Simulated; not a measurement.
# YOs2Ge2, a composed functional: a self-consistent calculation at fixed positions

Program: an electronic-structure code (development build), plane waves with its own PAW datasets. The cell is a known structure type with other elements put in, then strained and with its atoms displaced. It was generated, and needn't be a real material.

## Input

Lengths are in Å, energies in eV and positions fractional. Keys for the starting density, mixing and convergence are left out.

```yaml
crystal:
  lattice:
    - [-0.020324, 4.286356, -0.01761]
    - [4.264677, -0.020324, 0.024626]
    - [2.093323, 2.153649, -5.131427]
  atoms:
    - { symbol: "Y", position: [0.026325, 0.016115, 0.997532] }
    - { symbol: Os, position: [0.774386, 0.238389, 0.494788], spin: 2.0 }
    - { symbol: Os, position: [0.311521, 0.70665, 0.508274], spin: 2.0 }
    - { symbol: Ge, position: [0.399253, 0.362331, 0.265426] }
    - { symbol: Ge, position: [0.560874, 0.572734, 0.795273] }
kpoints:
  mp_grid: { grid: [3, 3, 2], shift: [0, 0, 0] }
magnetization:
  spin_polarized: true
scf:
  occupations: { method: gaussian, width: 0.2411 }
hamiltonian:
  pseudopotentials: { kind: paw }
  xc:
    exchange: pbe
    correlation: pbe
    exx: { coeff: 0.178, omega: 0.174 }
basis:
  ecutwfc: 420
```

## Result

The hybrid ran on the mesh above. Its free energy and density were then corrected to a 5×5×4 mesh, by adding the change that a PBE run showed between the two meshes.

- Free energy: -35213.1996 eV per cell, -7042.6399 eV per atom (its zero depends on the PAW datasets)
- Valence electrons: 71
- k-points at the start of the run: 10
- Spin: collinear, with every site's spin moment under 0.01 μB

Electrons near each atom are the smooth valence density's integral over a sphere (radii in Å: Y 1.40, Os 1.40, Ge 1.40). The spheres may overlap, only waves up to 11 Å⁻¹ are summed, and the values aren't ionic charges.

| Atom | Electrons |
|---|---|
| Y 1 | 8.74 |
| Os 2 | 14.87 |
| Os 3 | 14.99 |
| Ge 4 | 13.63 |
| Ge 5 | 13.48 |

Long-wave Fourier components of the smooth valence density, as its integral over the cell times exp(-iG·r), in electrons:

| h k l | d, Å | Re | Im |
|---|---|---|---|
| 0 0 1 | 5.135 | -15.9 | -0.05 |
| 1 0 1 | 3.967 | -2.21 | -1.21 |
| 0 1 0 | 3.954 | -12.6 | -4.64 |
| 1 0 0 | 3.944 | -15.0 | -2.81 |
| 0 1 1 | 3.923 | -7.07 | -0.60 |
| 1 -1 0 | 3.037 | 8.21 | 5.94 |
| 1 1 1 | 3.009 | 5.17 | 3.20 |
| 1 0 2 | 2.685 | 14.8 | -3.19 |
| 0 1 -1 | 2.684 | 15.7 | 3.61 |
| 1 0 -1 | 2.664 | 12.4 | 1.13 |
| 0 1 2 | 2.655 | 15.8 | -2.42 |
| 1 -1 1 | 2.630 | 16.9 | -6.56 |
| 1 1 0 | 2.599 | 26.0 | -0.37 |
| 1 -1 -1 | 2.599 | 22.3 | -6.22 |

This state isn't known to be the ground state.
